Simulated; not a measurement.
# Au4Ba2P8, PBE: a self-consistent calculation at fixed positions

Program: an electronic-structure code (development build), plane waves with its own PAW datasets. The cell is a slab in vacuum. It was generated, and needn't be a real material.

## Input

Lengths are in Å, energies in eV and positions fractional. Keys for the starting density, mixing and convergence are left out.

```yaml
crystal:
  lattice:
    - [5.508932, 0.0, 0.0]
    - [1.21983, -11.062651, 0.0]
    - [0.0, 0.0, 21.40496846]
  atoms:
    - { symbol: Au, position: [0.989172, 0.572147, 0.39710407] }
    - { symbol: Au, position: [0.536291, 0.845363, 0.5700114] }
    - { symbol: Au, position: [0.190294, 0.364824, 0.49337913] }
    - { symbol: Au, position: [0.974194, 0.981274, 0.58618543] }
    - { symbol: Ba, position: [0.411746, 0.162309, 0.59896348] }
    - { symbol: Ba, position: [0.098206, 0.672031, 0.54291039] }
    - { symbol: P, position: [0.663891, 0.502836, 0.60289594] }
    - { symbol: P, position: [0.580875, 0.585498, 0.43492349] }
    - { symbol: P, position: [0.603543, 0.865841, 0.44506489] }
    - { symbol: P, position: [0.181762, 0.888134, 0.42181605] }
    - { symbol: P, position: [0.809802, 0.343255, 0.54307396] }
    - { symbol: P, position: [0.599602, 0.363311, 0.45782494] }
    - { symbol: P, position: [0.646442, 0.066466, 0.44377884] }
    - { symbol: P, position: [0.009713, 0.050096, 0.47741219] }
kpoints:
  mp_grid: { grid: [4, 2, 1], shift: [0.0, 0.0, 0.0] }
magnetization:
  spin_polarized: false
scf:
  occupations: { method: fermi_dirac, width: 0.0478 }
  lower_state_search: "off"
hamiltonian:
  pseudopotentials: { kind: paw }
  xc: pbe
efield:
  axis: 3
  dipole_correction: true
basis:
  ecutwfc: 420
```

## Result

- Free energy: -70540.5202 eV per cell, -5038.6086 eV per atom (its zero depends on the PAW datasets)
- Energy extrapolated to zero smearing: -70540.4746 eV per cell
- Valence electrons: 136
- k-points at the start of the run: 6
- Spin: not polarised

Electrons near each atom are the smooth valence density's integral over a sphere (radii in Å: Au 1.40, Ba 1.40, P 1.39). The spheres may overlap, only waves up to 11 Å⁻¹ are summed, and the values aren't ionic charges.

| Atom | Electrons |
|---|---|
| Au 1 | 17.71 |
| Au 2 | 17.72 |
| Au 3 | 17.91 |
| Au 4 | 17.78 |
| Ba 5 | 7.30 |
| Ba 6 | 7.31 |
| P 7 | 4.20 |
| P 8 | 4.20 |
| P 9 | 4.30 |
| P 10 | 4.31 |
| P 11 | 4.76 |
| P 12 | 4.55 |
| P 13 | 4.53 |
| P 14 | 4.65 |

Long-wave Fourier components of the smooth valence density, as its integral over the cell times exp(-iG·r), in electrons:

| h k l | d, Å | Re | Im |
|---|---|---|---|
| 0 0 1 | 21.405 | -120 | 8.40 |
| 0 1 0 | 11.063 | 1.35 | 10.2 |
| 0 0 2 | 10.703 | 80.4 | -14.3 |
| 0 1 1 | 9.828 | 0.58 | 12.1 |
| 0 1 -1 | 9.828 | -2.52 | -26.9 |
| 0 1 2 | 7.692 | -1.14 | -31.6 |
| 0 1 -2 | 7.692 | 0.09 | 31.7 |
| 0 0 3 | 7.135 | -31.6 | 16.2 |
| 0 1 3 | 5.996 | 0.23 | 41.7 |
| 0 1 -3 | 5.996 | 7.34 | -22.8 |
| 0 2 0 | 5.531 | 20.3 | 16.7 |
| 1 0 0 | 5.476 | 15.5 | -2.97 |
| 0 2 1 | 5.355 | -26.0 | -20.9 |
| 0 2 -1 | 5.355 | -5.92 | -15.2 |

This state isn't known to be the ground state.
